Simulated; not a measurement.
# Cu2N2Br2, a composed functional: a self-consistent calculation at fixed positions

Program: an electronic-structure code (development build), plane waves with its own PAW datasets. The cell is a known structure type with other elements put in, at an estimated volume. It was generated, and needn't be a real material.

## Input

Lengths are in Å, energies in eV and positions fractional. Keys for the starting density, mixing and convergence are left out.

```yaml
crystal:
  lattice:
    - [3.95920203, 0.0, 0.0]
    - [0.0, 3.44458273, 0.0]
    - [0.0, 0.0, 8.36953859]
  atoms:
    - { symbol: Cu, position: [0.0, 0.5, 0.095], spin: 1.0 }
    - { symbol: Cu, position: [0.5, 0.0, 0.905], spin: 1.0 }
    - { symbol: "N", position: [0.0, 0.0, 0.965] }
    - { symbol: "N", position: [0.5, 0.5, 0.035] }
    - { symbol: Br, position: [0.0, 0.0, 0.35] }
    - { symbol: Br, position: [0.5, 0.5, 0.65] }
kpoints:
  mp_grid: { grid: [5, 5, 2], shift: [0, 0, 0] }
magnetization:
  spin_polarized: true
scf:
  occupations: { method: fermi_dirac }
hamiltonian:
  pseudopotentials: { kind: paw }
  xc:
    exchange: hjs_pbesol
    correlation: pbesol
    exx: { coeff: 0.203, omega: 0.17 }
basis:
  ecutwfc: 420
```

## Result

- Free energy: -19442.9860 eV per cell, -3240.4977 eV per atom (its zero depends on the PAW datasets)
- Energy extrapolated to zero smearing: -19442.9500 eV per cell
- Valence electrons: 62
- k-points at the start of the run: 18
- Spin: collinear
- Total spin moment of the cell: about 0.0 μB

Electrons near each atom are the smooth valence density's integral over a sphere (radii in Å: Cu 1.40, N 1.02, Br 1.40). The spheres may overlap, only waves up to 11 Å⁻¹ are summed, and the values aren't ionic charges. The spin moments are the program's own, from other spheres that don't overlap.

| Atom | Electrons | Spin moment, μB |
|---|---|---|
| Cu 1 | 18.75 | 0.08 |
| Cu 2 | 18.75 | -0.08 |
| N 3 | 4.52 | 0.77 |
| N 4 | 4.52 | -0.76 |
| Br 5 | 5.88 | -0.05 |
| Br 6 | 5.88 | 0.05 |

Long-wave Fourier components of the smooth valence density, as its integral over the cell times exp(-iG·r), in electrons:

| h k l | d, Å | Re | Im |
|---|---|---|---|
| 0 0 1 | 8.370 | 31.9 | 0.00 |
| 0 0 2 | 4.185 | 16.4 | 0.00 |
| 1 0 1 | 3.579 | 0.00 | -21.7 |
| 1 0 -1 | 3.579 | 0.00 | 21.7 |
| 0 1 1 | 3.185 | 0.00 | 13.0 |
| 0 1 -1 | 3.185 | 0.00 | -13.0 |
| 1 0 2 | 2.876 | 0.00 | -18.9 |
| 1 0 -2 | 2.876 | 0.00 | 18.9 |
| 0 0 3 | 2.790 | 3.55 | 0.00 |
| 0 1 2 | 2.659 | 0.00 | 32.0 |
| 0 1 -2 | 2.659 | 0.00 | -32.0 |
| 1 1 0 | 2.599 | -17.2 | 0.00 |
| 1 -1 0 | 2.599 | -17.2 | 0.00 |
| 1 1 1 | 2.482 | -18.6 | 0.00 |

This state isn't known to be the ground state.
